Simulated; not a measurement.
# Fe2Li2W2, LDA: a self-consistent calculation at fixed positions

Program: an electronic-structure code (development build), plane waves with its own PAW datasets. The cell is a known structure type with other elements put in, at an estimated volume. It was generated, and needn't be a real material.

## Input

Lengths are in Å, energies in eV and positions fractional. Keys for the starting density, mixing and convergence are left out.

```yaml
crystal:
  lattice:
    - [3.5792541, 0.0, 0.0]
    - [0.0, 3.5792541, 0.0]
    - [0.0, 0.0, 6.01818915]
  atoms:
    - { symbol: Fe, position: [0.0, 0.0, 0.0], spin: 4.0 }
    - { symbol: Fe, position: [0.5, 0.5, 0.0], spin: 4.0 }
    - { symbol: Li, position: [0.5, 0.0, 0.76] }
    - { symbol: Li, position: [0.0, 0.5, 0.24] }
    - { symbol: W, position: [0.5, 0.0, 0.24], spin: 1.0 }
    - { symbol: W, position: [0.0, 0.5, 0.76], spin: -1.0 }
kpoints:
  mp_grid: { grid: [5, 5, 3], shift: [0.5, 0.5, 0.5] }
magnetization:
  spin_polarized: true
scf:
  occupations: { method: cold, width: 0.1115 }
hamiltonian:
  pseudopotentials: { kind: paw }
  xc: lda
basis:
  ecutwfc: 420
```

## Result

- Free energy: -29498.2205 eV per cell, -4916.3701 eV per atom (its zero depends on the PAW datasets)
- Energy extrapolated to zero smearing: -29498.2171 eV per cell
- Valence electrons: 66
- k-points at the start of the run: 12
- Spin: collinear, with every site's spin moment under 0.01 μB

Electrons near each atom are the smooth valence density's integral over a sphere (radii in Å: Fe 1.40, Li 1.40, W 1.40). The spheres may overlap, only waves up to 11 Å⁻¹ are summed, and the values aren't ionic charges.

| Atom | Electrons |
|---|---|
| Fe 1 | 17.15 |
| Fe 2 | 17.15 |
| Li 3 | 4.00 |
| Li 4 | 4.00 |
| W 5 | 12.80 |
| W 6 | 12.80 |

Long-wave Fourier components of the smooth valence density, as its integral over the cell times exp(-iG·r), in electrons:

| h k l | d, Å | Re | Im |
|---|---|---|---|
| 0 0 1 | 6.018 | 31.1 | 0.00 |
| 0 1 1 | 3.076 | 0.00 | -11.1 |
| 0 1 -1 | 3.076 | 0.00 | 11.1 |
| 1 0 1 | 3.076 | 0.00 | 11.1 |
| 1 0 -1 | 3.076 | 0.00 | -11.1 |
| 0 0 2 | 3.009 | 4.52 | 0.00 |
| 1 1 0 | 2.531 | 5.55 | 0.00 |
| 1 -1 0 | 2.531 | 5.55 | 0.00 |
| 1 1 1 | 2.333 | 18.2 | 0.00 |
| 1 1 -1 | 2.333 | 18.2 | 0.00 |
| 1 -1 1 | 2.333 | 18.2 | 0.00 |
| 1 -1 -1 | 2.333 | 18.2 | 0.00 |
| 0 1 2 | 2.303 | 0.00 | -1.07 |
| 0 1 -2 | 2.303 | 0.00 | 1.07 |

This state isn't known to be the ground state.
